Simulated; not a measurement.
# B3Er2C4, PBE: a self-consistent calculation at fixed positions

Program: an electronic-structure code (development build), plane waves with its own PAW datasets. The cell is a crystal's, with a point defect. It was generated, and needn't be a real material.

## Input

Lengths are in Å, energies in eV and positions fractional. Keys for the starting density, mixing and convergence are left out.

```yaml
crystal:
  lattice:
    - [5.247252, -0.04236, -0.037862]
    - [-0.04236, 5.215369, 0.021672]
    - [-0.024895, 0.01425, 3.445651]
  atoms:
    - { symbol: B, position: [0.357549, 0.861872, 0.500508] }
    - { symbol: B, position: [0.138867, 0.362794, 0.499219] }
    - { symbol: B, position: [0.642849, 0.134365, 0.500421] }
    - { symbol: Er, position: [0.997275, 0.997725, 0.006289] }
    - { symbol: Er, position: [0.494511, 0.500691, 0.997446] }
    - { symbol: C, position: [0.162033, 0.658969, 0.505304] }
    - { symbol: C, position: [0.342429, 0.162203, 0.513619] }
    - { symbol: C, position: [0.8425, 0.335463, 0.48414] }
    - { symbol: C, position: [0.661391, 0.83789, 0.499434] }
kpoints:
  mp_grid: { grid: [4, 4, 5], shift: [0.0, 0.0, 0.5] }
magnetization:
  spin_polarized: false
scf:
  occupations: { method: fermi_dirac }
  lower_state_search: "off"
hamiltonian:
  pseudopotentials: { kind: paw }
  xc: pbe
basis:
  ecutwfc: 420
```

## Result

- Free energy: -25643.4796 eV per cell, -2849.2755 eV per atom (its zero depends on the PAW datasets)
- Energy extrapolated to zero smearing: -25643.0210 eV per cell
- Valence electrons: 69
- k-points at the start of the run: 42
- Spin: not polarised

Electrons near each atom are the smooth valence density's integral over a sphere (radii in Å: B 1.15, Er 1.40, C 1.06). The spheres may overlap, only waves up to 11 Å⁻¹ are summed, and the values aren't ionic charges.

| Atom | Electrons |
|---|---|
| B 1 | 4.02 |
| B 2 | 4.00 |
| B 3 | 4.05 |
| Er 4 | 20.17 |
| Er 5 | 20.17 |
| C 6 | 4.13 |
| C 7 | 4.38 |
| C 8 | 4.09 |
| C 9 | 3.99 |

Long-wave Fourier components of the smooth valence density, as its integral over the cell times exp(-iG·r), in electrons:

| h k l | d, Å | Re | Im |
|---|---|---|---|
| 1 0 0 | 5.246 | -1.38 | -2.07 |
| 0 1 0 | 5.215 | 1.49 | -1.40 |
| 1 -1 0 | 3.729 | 26.4 | 2.69 |
| 1 1 0 | 3.669 | 28.3 | 1.11 |
| 0 0 1 | 3.445 | 15.6 | -0.33 |
| 1 0 -1 | 2.899 | 0.34 | 1.78 |
| 0 1 1 | 2.885 | -0.95 | 0.67 |
| 0 1 -1 | 2.864 | -0.77 | 1.86 |
| 1 0 1 | 2.861 | 1.24 | -0.22 |
| 2 0 0 | 2.623 | 22.1 | 0.41 |
| 0 2 0 | 2.607 | 22.0 | 1.22 |
| 1 -1 -1 | 2.551 | 29.8 | -0.47 |
| 1 1 -1 | 2.517 | 28.6 | 1.21 |
| 1 -1 1 | 2.510 | 29.7 | -0.67 |

This state isn't known to be the ground state.
